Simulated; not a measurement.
# Cs4Si2As4, PBE: a self-consistent calculation at fixed positions

Program: an electronic-structure code (development build), plane waves with its own PAW datasets. The cell matches entry 1008523 of the Crystallography Open Database, at 0.996 times its volume per atom.

## Input

Lengths are in Å, energies in eV and positions fractional. Keys for the starting density, mixing and convergence are left out.

```yaml
crystal:
  lattice:
    - [0.0, 0.0, 6.412123]
    - [7.203651, -3.780856, 3.206062]
    - [7.203651, 3.780856, -3.206062]
  atoms:
    - { symbol: Cs, position: [0.3356, 0.0173, 0.6885] }
    - { symbol: Cs, position: [0.6644, 0.9827, 0.3115] }
    - { symbol: Cs, position: [0.1644, 0.6885, 0.0173] }
    - { symbol: Cs, position: [0.8356, 0.3115, 0.9827] }
    - { symbol: Si, position: [0.25, 0.5, 0.5] }
    - { symbol: Si, position: [0.75, 0.5, 0.5] }
    - { symbol: As, position: [0.3458, 0.7452, 0.4368] }
    - { symbol: As, position: [0.6542, 0.2548, 0.5632] }
    - { symbol: As, position: [0.1542, 0.4368, 0.7452] }
    - { symbol: As, position: [0.8458, 0.5632, 0.2548] }
kpoints:
  mp_grid: { grid: [4, 3, 3], shift: [0.0, 0.5, 0.5] }
magnetization:
  spin_polarized: false
scf:
  occupations: { method: fermi_dirac }
  lower_state_search: "off"
hamiltonian:
  pseudopotentials: { kind: paw }
  xc: pbe
basis:
  ecutwfc: 420
```

## Result

- Free energy: -43383.8991 eV per cell, -4338.3899 eV per atom (its zero depends on the PAW datasets)
- Energy extrapolated to zero smearing: -43383.8985 eV per cell
- Valence electrons: 104
- k-points at the start of the run: 14
- Spin: not polarised

Electrons near each atom are the smooth valence density's integral over a sphere (radii in Å: Cs 1.40, Si 1.40, As 1.40). The spheres may overlap, only waves up to 11 Å⁻¹ are summed, and the values aren't ionic charges.

| Atom | Electrons |
|---|---|
| Cs 1 | 6.70 |
| Cs 2 | 6.70 |
| Cs 3 | 6.70 |
| Cs 4 | 6.70 |
| Si 5 | 3.52 |
| Si 6 | 3.52 |
| As 7 | 14.19 |
| As 8 | 14.19 |
| As 9 | 14.19 |
| As 10 | 14.19 |

Long-wave Fourier components of the smooth valence density, as its integral over the cell times exp(-iG·r), in electrons:

| h k l | d, Å | Re | Im |
|---|---|---|---|
| 0 1 1 | 7.204 | 21.7 | 0.00 |
| 0 0 1 | 6.696 | -23.9 | 0.00 |
| 0 1 0 | 6.696 | -23.9 | 0.00 |
| 0 1 2 | 4.054 | -8.77 | 0.00 |
| 0 2 1 | 4.054 | -8.77 | 0.00 |
| 1 0 -2 | 4.046 | -20.3 | 0.00 |
| 1 1 1 | 4.046 | -20.3 | 0.00 |
| 1 2 0 | 4.046 | 20.3 | 0.00 |
| 1 -1 -1 | 4.046 | 20.3 | 0.00 |
| 0 1 -1 | 3.781 | -21.5 | 0.00 |
| 0 2 2 | 3.602 | -40.4 | 0.00 |
| 0 0 2 | 3.348 | -2.09 | 0.00 |
| 0 2 0 | 3.348 | -2.09 | 0.00 |
| 2 1 -1 | 3.206 | 53.9 | 0.00 |

This state isn't known to be the ground state.
